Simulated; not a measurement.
# Bi2SeIPd4, r2SCAN: a self-consistent calculation at fixed positions

Program: an electronic-structure code (development build), plane waves with its own PAW datasets. The cell is a known structure type with other elements put in, at an estimated volume. It was generated, and needn't be a real material.

## Input

Lengths are in Å, energies in eV and positions fractional. Keys for the starting density, mixing and convergence are left out.

```yaml
crystal:
  lattice:
    - [4.17085939, 0.0, 0.0]
    - [0.0, 4.17085939, 0.0]
    - [0.0, 0.0, 10.12378239]
  atoms:
    - { symbol: Bi, position: [0.5, 0.5, 0.7374] }
    - { symbol: Bi, position: [0.5, 0.5, 0.2626] }
    - { symbol: Se, position: [0.0, 0.0, 0.0] }
    - { symbol: I, position: [0.0, 0.0, 0.5] }
    - { symbol: Pd, position: [0.5, 0.0, 0.852] }
    - { symbol: Pd, position: [0.0, 0.5, 0.852] }
    - { symbol: Pd, position: [0.5, 0.0, 0.148] }
    - { symbol: Pd, position: [0.0, 0.5, 0.148] }
kpoints:
  mp_grid: { grid: [4, 4, 2], shift: [0.5, 0.5, 0.5] }
magnetization:
  spin_polarized: false
scf:
  occupations: { method: fermi_dirac }
  lower_state_search: "off"
hamiltonian:
  pseudopotentials: { kind: paw }
  xc: r2scan
basis:
  ecutwfc: 500
```

## Result

- Free energy: -65767.4535 eV per cell, -8220.9317 eV per atom (its zero depends on the PAW datasets)
- Energy extrapolated to zero smearing: -65767.3790 eV per cell
- Valence electrons: 135
- k-points at the start of the run: 3
- Spin: not polarised

Electrons near each atom are the smooth valence density's integral over a sphere (radii in Å: Bi 1.40, Se 1.40, I 1.40, Pd 1.40). The spheres may overlap, only waves up to 11 Å⁻¹ are summed, and the values aren't ionic charges.

| Atom | Electrons |
|---|---|
| Bi 1 | 13.35 |
| Bi 2 | 13.35 |
| Se 3 | 15.36 |
| I 4 | 15.05 |
| Pd 5 | 17.76 |
| Pd 6 | 17.76 |
| Pd 7 | 17.76 |
| Pd 8 | 17.76 |

Long-wave Fourier components of the smooth valence density, as its integral over the cell times exp(-iG·r), in electrons:

| h k l | d, Å | Re | Im |
|---|---|---|---|
| 0 0 1 | 10.124 | 38.2 | 0.00 |
| 0 0 2 | 5.062 | -12.7 | 0.00 |
| 0 1 0 | 4.171 | 4.85 | 0.00 |
| 1 0 0 | 4.171 | 4.85 | 0.00 |
| 0 1 1 | 3.856 | 1.76 | 0.00 |
| 0 1 -1 | 3.856 | 1.76 | 0.00 |
| 1 0 1 | 3.856 | 1.76 | 0.00 |
| 1 0 -1 | 3.856 | 1.76 | 0.00 |
| 0 0 3 | 3.375 | -43.1 | 0.00 |
| 0 1 2 | 3.219 | 38.7 | 0.00 |
| 0 1 -2 | 3.219 | 38.7 | 0.00 |
| 1 0 2 | 3.219 | 38.7 | 0.00 |
| 1 0 -2 | 3.219 | 38.7 | 0.00 |
| 1 1 0 | 2.949 | -9.99 | 0.00 |

This state isn't known to be the ground state.
